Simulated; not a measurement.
# SbFe2Li3Au6, PBE: a self-consistent calculation at fixed positions

Program: an electronic-structure code (development build), plane waves with its own PAW datasets. The cell is a known structure type with other elements put in, at an estimated volume. It was generated, and needn't be a real material.

## Input

Lengths are in Å, energies in eV and positions fractional. Keys for the starting density, mixing and convergence are left out.

```yaml
crystal:
  lattice:
    - [2.83962946, 4.91410718, 0.0]
    - [2.83962946, -4.91410718, 0.0]
    - [1.89886854, 0.0, -5.72822248]
  atoms:
    - { symbol: Sb, position: [0.0, 0.0, 0.0], spin: 0.0 }
    - { symbol: Fe, position: [0.6675, 0.3325, 0.0], spin: 4.0 }
    - { symbol: Fe, position: [0.3325, 0.6675, 0.0], spin: -4.0 }
    - { symbol: Li, position: [0.5, 0.5, 0.5], spin: 0.0 }
    - { symbol: Li, position: [0.8315, 0.1685, 0.5], spin: 0.0 }
    - { symbol: Li, position: [0.1685, 0.8315, 0.5], spin: 0.0 }
    - { symbol: Au, position: [0.6185, 0.9303, 0.2103], spin: 0.0 }
    - { symbol: Au, position: [0.0697, 0.3815, 0.7897], spin: 0.0 }
    - { symbol: Au, position: [0.3815, 0.0697, 0.7897], spin: 0.0 }
    - { symbol: Au, position: [0.9303, 0.6185, 0.2103], spin: 0.0 }
    - { symbol: Au, position: [0.7499, 0.7499, 0.8031], spin: 0.0 }
    - { symbol: Au, position: [0.2501, 0.2501, 0.1969], spin: 0.0 }
kpoints:
  mp_grid: { grid: [4, 4, 3], shift: [0.0, 0.0, 0.5] }
magnetization:
  spin_polarized: true
scf:
  occupations: { method: fermi_dirac }
hamiltonian:
  pseudopotentials: { kind: paw }
  xc: pbe
basis:
  ecutwfc: 420
```

## Result

- Free energy: -94931.0974 eV per cell, -7910.9248 eV per atom (its zero depends on the PAW datasets)
- Energy extrapolated to zero smearing: -94930.9884 eV per cell
- Valence electrons: 170
- k-points at the start of the run: 17
- Spin: collinear
- Total spin moment of the cell: about 0.0 μB

Electrons near each atom are the smooth valence density's integral over a sphere (radii in Å: Sb 1.40, Fe 1.40, Li 1.40, Au 1.40). The spheres may overlap, only waves up to 11 Å⁻¹ are summed, and the values aren't ionic charges. The spin moments are the program's own, from other spheres that don't overlap.

| Atom | Electrons | Spin moment, μB |
|---|---|---|
| Sb 1 | 16.46 | 0.00 |
| Fe 2 | 17.05 | 2.27 |
| Fe 3 | 17.05 | -2.27 |
| Li 4 | 3.35 | 0.00 |
| Li 5 | 3.31 | 0.00 |
| Li 6 | 3.31 | 0.00 |
| Au 7 | 18.63 | 0.00 |
| Au 8 | 18.63 | 0.00 |
| Au 9 | 18.63 | 0.00 |
| Au 10 | 18.63 | 0.00 |
| Au 11 | 18.71 | 0.00 |
| Au 12 | 18.71 | 0.00 |

Long-wave Fourier components of the smooth valence density, as its integral over the cell times exp(-iG·r), in electrons:

| h k l | d, Å | Re | Im |
|---|---|---|---|
| 0 0 1 | 5.728 | 60.8 | 0.00 |
| 1 -1 0 | 4.914 | 5.23 | 0.00 |
| 0 1 0 | 4.726 | 3.25 | 0.00 |
| 1 0 0 | 4.726 | 3.25 | 0.00 |
| 0 1 1 | 4.269 | 2.83 | 0.00 |
| 1 0 1 | 4.269 | 2.83 | 0.00 |
| 1 -1 1 | 3.730 | 1.33 | 0.00 |
| 1 -1 -1 | 3.730 | 1.33 | 0.00 |
| 0 1 -1 | 3.234 | -4.41 | 0.00 |
| 1 0 -1 | 3.234 | -4.41 | 0.00 |
| 0 0 2 | 2.864 | -20.5 | 0.00 |
| 0 1 2 | 2.818 | -7.90 | 0.00 |
| 1 0 2 | 2.818 | -7.90 | 0.00 |
| 1 1 1 | 2.802 | 20.3 | 0.00 |

This state isn't known to be the ground state.
